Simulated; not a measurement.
# Ir4Ge4Ce2, a composed functional: a self-consistent calculation at fixed positions

Program: an electronic-structure code (development build), plane waves with its own PAW datasets. The cell matches entry 1527776 of the Crystallography Open Database, at 0.997 times its volume per atom.

## Input

Lengths are in Å, energies in eV and positions fractional. Keys for the starting density, mixing and convergence are left out.

```yaml
crystal:
  lattice:
    - [4.23540859, 0.0, 0.0]
    - [0.0, 4.23540859, 0.0]
    - [0.0, 0.0, 10.07907374]
  atoms:
    - { symbol: Ir, position: [0.0, 0.0, 0.0] }
    - { symbol: Ir, position: [0.5, 0.5, 0.0] }
    - { symbol: Ge, position: [0.0, 0.5, 0.86] }
    - { symbol: Ge, position: [0.5, 0.0, 0.14] }
    - { symbol: Ce, position: [0.0, 0.5, 0.26] }
    - { symbol: Ce, position: [0.5, 0.0, 0.74] }
    - { symbol: Ge, position: [0.0, 0.0, 0.5] }
    - { symbol: Ge, position: [0.5, 0.5, 0.5] }
    - { symbol: Ir, position: [0.0, 0.5, 0.63] }
    - { symbol: Ir, position: [0.5, 0.0, 0.37] }
kpoints:
  mp_grid: { grid: [4, 4, 2], shift: [0.5, 0.5, 0.0] }
magnetization:
  spin_polarized: false
scf:
  occupations: { method: fermi_dirac, width: 0.1402 }
  lower_state_search: "off"
hamiltonian:
  pseudopotentials: { kind: paw }
  xc: { exchange: { b88: 0.32, rpw86: 0.68 }, correlation: pbe }
basis:
  ecutwfc: 420
```

## Result

- Free energy: -78531.9767 eV per cell, -7853.1977 eV per atom (its zero depends on the PAW datasets)
- Energy extrapolated to zero smearing: -78531.6010 eV per cell
- Valence electrons: 148
- k-points at the start of the run: 6
- Spin: not polarised

Electrons near each atom are the smooth valence density's integral over a sphere (radii in Å: Ir 1.40, Ge 1.40, Ce 1.40). The spheres may overlap, only waves up to 11 Å⁻¹ are summed, and the values aren't ionic charges.

| Atom | Electrons |
|---|---|
| Ir 1 | 16.05 |
| Ir 2 | 16.05 |
| Ge 3 | 13.57 |
| Ge 4 | 13.57 |
| Ce 5 | 9.36 |
| Ce 6 | 9.36 |
| Ge 7 | 13.45 |
| Ge 8 | 13.45 |
| Ir 9 | 16.38 |
| Ir 10 | 16.38 |

Long-wave Fourier components of the smooth valence density, as the integral over the cell of the density times exp(-iG·r), in electrons:

| h k l | d, Å | Re | Im |
|---|---|---|---|
| 0 0 1 | 10.079 | -0.91 | 0.00 |
| 0 0 2 | 5.040 | 29.2 | 0.00 |
| 0 1 1 | 3.905 | 0.00 | -21.8 |
| 0 1 -1 | 3.905 | 0.00 | 21.8 |
| 1 0 1 | 3.905 | 0.00 | 21.8 |
| 1 0 -1 | 3.905 | 0.00 | -21.8 |
| 0 0 3 | 3.360 | 2.67 | 0.00 |
| 0 1 2 | 3.242 | 0.00 | 0.32 |
| 0 1 -2 | 3.242 | 0.00 | -0.32 |
| 1 0 2 | 3.242 | 0.00 | -0.32 |
| 1 0 -2 | 3.242 | 0.00 | 0.32 |
| 1 1 0 | 2.995 | -9.05 | 0.00 |
| 1 -1 0 | 2.995 | -9.05 | 0.00 |
| 1 1 1 | 2.871 | 1.68 | 0.00 |

This state isn't known to be the ground state. Spin polarisation was switched off, and a magnetic state may lie much lower.
